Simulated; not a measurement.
# Na6Al2P4As, RPBE: a self-consistent calculation at fixed positions

Program: an electronic-structure code (development build), plane waves with its own PAW datasets. The cell is a crystal's, with a point defect. It was generated, and needn't be a real material.

## Input

Lengths are in Å, energies in eV and positions fractional. Keys for the starting density, mixing and convergence are left out.

```yaml
crystal:
  lattice:
    - [-0.001646, 0.011578, 6.173399]
    - [6.899393, -0.011092, -0.001834]
    - [3.439715, 6.700853, -3.075048]
  atoms:
    - { symbol: Na, position: [0.246262, 0.515045, 0.993027] }
    - { symbol: Na, position: [0.767279, 0.505879, 0.000965] }
    - { symbol: Al, position: [0.235573, 0.002538, 0.989684] }
    - { symbol: Al, position: [0.750677, 0.022362, 0.006011] }
    - { symbol: P, position: [0.114738, 0.082106, 0.216021] }
    - { symbol: P, position: [0.896981, 0.899607, 0.801945] }
    - { symbol: P, position: [0.400151, 0.284232, 0.794792] }
    - { symbol: P, position: [0.610821, 0.697629, 0.201047] }
    - { symbol: Na, position: [0.3082, 0.015271, 0.616381] }
    - { symbol: Na, position: [0.689881, 0.983761, 0.397154] }
    - { symbol: Na, position: [0.182205, 0.622956, 0.371735] }
    - { symbol: Na, position: [0.789269, 0.372832, 0.61256] }
    - { symbol: As, position: [0.079267, 0.725894, 0.659558] }
kpoints:
  mp_grid: { grid: [3, 3, 3], shift: [0.0, 0.5, 0.5] }
magnetization:
  spin_polarized: false
scf:
  occupations: { method: fermi_dirac }
  lower_state_search: "off"
hamiltonian:
  pseudopotentials: { kind: paw }
  xc: rpbe
basis:
  ecutwfc: 420
```

## Result

- Free energy: -17916.3131 eV per cell, -1378.1779 eV per atom (its zero depends on the PAW datasets)
- Energy extrapolated to zero smearing: -17916.2501 eV per cell
- Valence electrons: 95
- k-points at the start of the run: 14
- Spin: not polarised

Electrons near each atom are the smooth valence density's integral over a sphere (radii in Å: Na 1.40, Al 1.40, P 1.39, As 1.40). The spheres may overlap, only waves up to 11 Å⁻¹ are summed, and the values aren't ionic charges.

| Atom | Electrons |
|---|---|
| Na 1 | 8.58 |
| Na 2 | 8.29 |
| Al 3 | 2.16 |
| Al 4 | 2.17 |
| P 5 | 4.49 |
| P 6 | 4.58 |
| P 7 | 4.53 |
| P 8 | 4.43 |
| Na 9 | 8.47 |
| Na 10 | 8.36 |
| Na 11 | 8.25 |
| Na 12 | 8.27 |
| As 13 | 14.11 |

Long-wave Fourier components of the smooth valence density, as its integral over the cell times exp(-iG·r), in electrons:

| h k l | d, Å | Re | Im |
|---|---|---|---|
| 0 0 1 | 6.712 | -6.56 | 11.8 |
| 0 1 0 | 6.144 | -4.92 | 14.4 |
| 0 1 1 | 6.128 | -13.2 | -6.57 |
| 1 0 0 | 5.617 | 12.2 | -5.99 |
| 1 0 -1 | 5.601 | -9.59 | -6.02 |
| 1 -1 -1 | 4.602 | -6.09 | 12.0 |
| 1 1 0 | 4.599 | 3.15 | 12.2 |
| 1 -1 0 | 3.804 | -15.2 | -11.3 |
| 1 1 1 | 3.795 | -4.44 | -2.33 |
| 1 1 -1 | 3.793 | 0.29 | -9.57 |
| 1 -1 -2 | 3.787 | 19.0 | -0.95 |
| 0 1 -1 | 3.760 | -15.1 | -3.98 |
| 0 1 2 | 3.749 | -12.3 | -3.56 |
| 1 0 1 | 3.630 | 0.37 | 9.06 |

This state isn't known to be the ground state.
